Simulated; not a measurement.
# NaBeH3, LDA with spin-orbit coupling: a self-consistent calculation at fixed positions

Program: an electronic-structure code (development build), plane waves with its own PAW datasets. The cell matches entry 4343940 of the Crystallography Open Database, at 1.048 times its volume per atom.

## Input

Lengths are in Å, energies in eV and positions fractional. Keys for the starting density, mixing and convergence are left out.

```yaml
crystal:
  lattice:
    - [3.3177656, 0.0, 0.0]
    - [0.0, 3.3177656, 0.0]
    - [0.0, 0.0, 3.3177656]
  atoms:
    - { symbol: Na, position: [0.5, 0.5, 0.5] }
    - { symbol: Be, position: [0.0, 0.0, 0.0] }
    - { symbol: H, position: [0.0, 0.0, 0.5] }
    - { symbol: H, position: [0.5, 0.0, 0.0] }
    - { symbol: H, position: [0.0, 0.5, 0.0] }
kpoints:
  mp_grid: { grid: [5, 5, 5], shift: [0.0, 0.0, 0.0] }
magnetization:
  noncollinear: true
  spin_orbit: true
scf:
  occupations: { method: fermi_dirac }
hamiltonian:
  pseudopotentials: { kind: paw_fr }
  xc: lda
basis:
  ecutwfc: 420
```

## Result

- Free energy: -1602.2600 eV per cell, -320.4520 eV per atom (its zero depends on the PAW datasets)
- Energy extrapolated to zero smearing: -1602.2599 eV per cell
- Valence electrons: 14
- k-points at the start of the run: 10
- Spin: spinor wavefunctions, with every site's spin moment under 0.01 μB

Electrons near each atom are the smooth valence density's integral over a sphere (radii in Å: Na 1.40, Be 1.31, H 0.66). The spheres may overlap, only waves up to 11 Å⁻¹ are summed, and the values aren't ionic charges.

| Atom | Electrons |
|---|---|
| Na 1 | 8.46 |
| Be 2 | 2.14 |
| H 3 | 0.68 |
| H 4 | 0.68 |
| H 5 | 0.68 |

Long-wave Fourier components of the smooth valence density, as its integral over the cell times exp(-iG·r), in electrons:

| h k l | d, Å | Re | Im |
|---|---|---|---|
| 0 0 1 | 3.318 | -5.46 | 0.00 |
| 0 1 0 | 3.318 | -5.46 | 0.00 |
| 1 0 0 | 3.318 | -5.46 | 0.00 |
| 0 1 1 | 2.346 | 5.50 | 0.00 |
| 0 1 -1 | 2.346 | 5.50 | 0.00 |
| 1 0 1 | 2.346 | 5.50 | 0.00 |
| 1 0 -1 | 2.346 | 5.50 | 0.00 |
| 1 1 0 | 2.346 | 5.50 | 0.00 |
| 1 -1 0 | 2.346 | 5.50 | 0.00 |
| 1 1 1 | 1.915 | -6.44 | 0.00 |
| 1 1 -1 | 1.915 | -6.44 | 0.00 |
| 1 -1 1 | 1.915 | -6.44 | 0.00 |
| 1 -1 -1 | 1.915 | -6.44 | 0.00 |
| 0 0 2 | 1.659 | 5.45 | 0.00 |

This state isn't known to be the ground state.
